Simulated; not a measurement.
# Sc2Si4, PBE: a self-consistent calculation at fixed positions

Program: an electronic-structure code (development build), plane waves with its own PAW datasets. The cell is strained, with displaced atoms. It was generated, and needn't be a real material.

## Input

Lengths are in Å, energies in eV and positions fractional. Keys for the starting density, mixing and convergence are left out.

```yaml
crystal:
  lattice:
    - [5.731545, 3.16729, -0.041613]
    - [-1.840134, 3.045387, 0.079358]
    - [-0.06407, 0.060074, 3.76777]
  atoms:
    - { symbol: Sc, position: [0.991383, 0.990962, 0.977306] }
    - { symbol: Sc, position: [0.493328, 0.497077, 0.008815] }
    - { symbol: Si, position: [0.170794, 0.501976, 0.457936] }
    - { symbol: Si, position: [0.684188, 0.962978, 0.505719] }
    - { symbol: Si, position: [0.335278, 0.030729, 0.495209] }
    - { symbol: Si, position: [0.867362, 0.557294, 0.496442] }
kpoints:
  mp_grid: { grid: [3, 5, 5], shift: [0.5, 0.0, 0.5] }
magnetization:
  spin_polarized: false
scf:
  occupations: { method: gaussian, width: 0.0457 }
  lower_state_search: "off"
hamiltonian:
  pseudopotentials: { kind: paw }
  xc: pbe
basis:
  ecutwfc: 420
```

## Result

- Free energy: -6813.7561 eV per cell, -1135.6260 eV per atom (its zero depends on the PAW datasets)
- Energy extrapolated to zero smearing: -6813.7550 eV per cell
- Valence electrons: 38
- k-points at the start of the run: 38
- Spin: not polarised

Electrons near each atom are the smooth valence density's integral over a sphere (radii in Å: Sc 1.40, Si 1.40). The spheres may overlap, only waves up to 11 Å⁻¹ are summed, and the values aren't ionic charges.

| Atom | Electrons |
|---|---|
| Sc 1 | 9.91 |
| Sc 2 | 9.77 |
| Si 3 | 4.46 |
| Si 4 | 4.18 |
| Si 5 | 4.22 |
| Si 6 | 4.48 |

Long-wave Fourier components of the smooth valence density, as its integral over the cell times exp(-iG·r), in electrons:

| h k l | d, Å | Re | Im |
|---|---|---|---|
| 1 0 0 | 6.543 | 0.76 | -0.13 |
| 0 0 1 | 3.765 | 7.68 | 0.14 |
| 0 1 0 | 3.553 | 0.04 | 1.02 |
| 1 0 -1 | 3.280 | 0.08 | -1.02 |
| 2 0 0 | 3.272 | 11.1 | 1.80 |
| 1 0 1 | 3.247 | -0.88 | 1.34 |
| 1 -1 0 | 3.174 | 11.7 | 0.10 |
| 1 1 0 | 3.073 | 9.67 | 1.78 |
| 0 1 1 | 2.643 | -0.11 | 1.21 |
| 0 1 -1 | 2.529 | 0.04 | -1.36 |
| 2 0 -1 | 2.484 | 11.7 | 0.29 |
| 1 -1 -1 | 2.482 | 11.1 | -0.39 |
| 2 0 1 | 2.455 | 11.2 | 1.34 |
| 2 -1 0 | 2.454 | -0.29 | 0.05 |

This state isn't known to be the ground state.
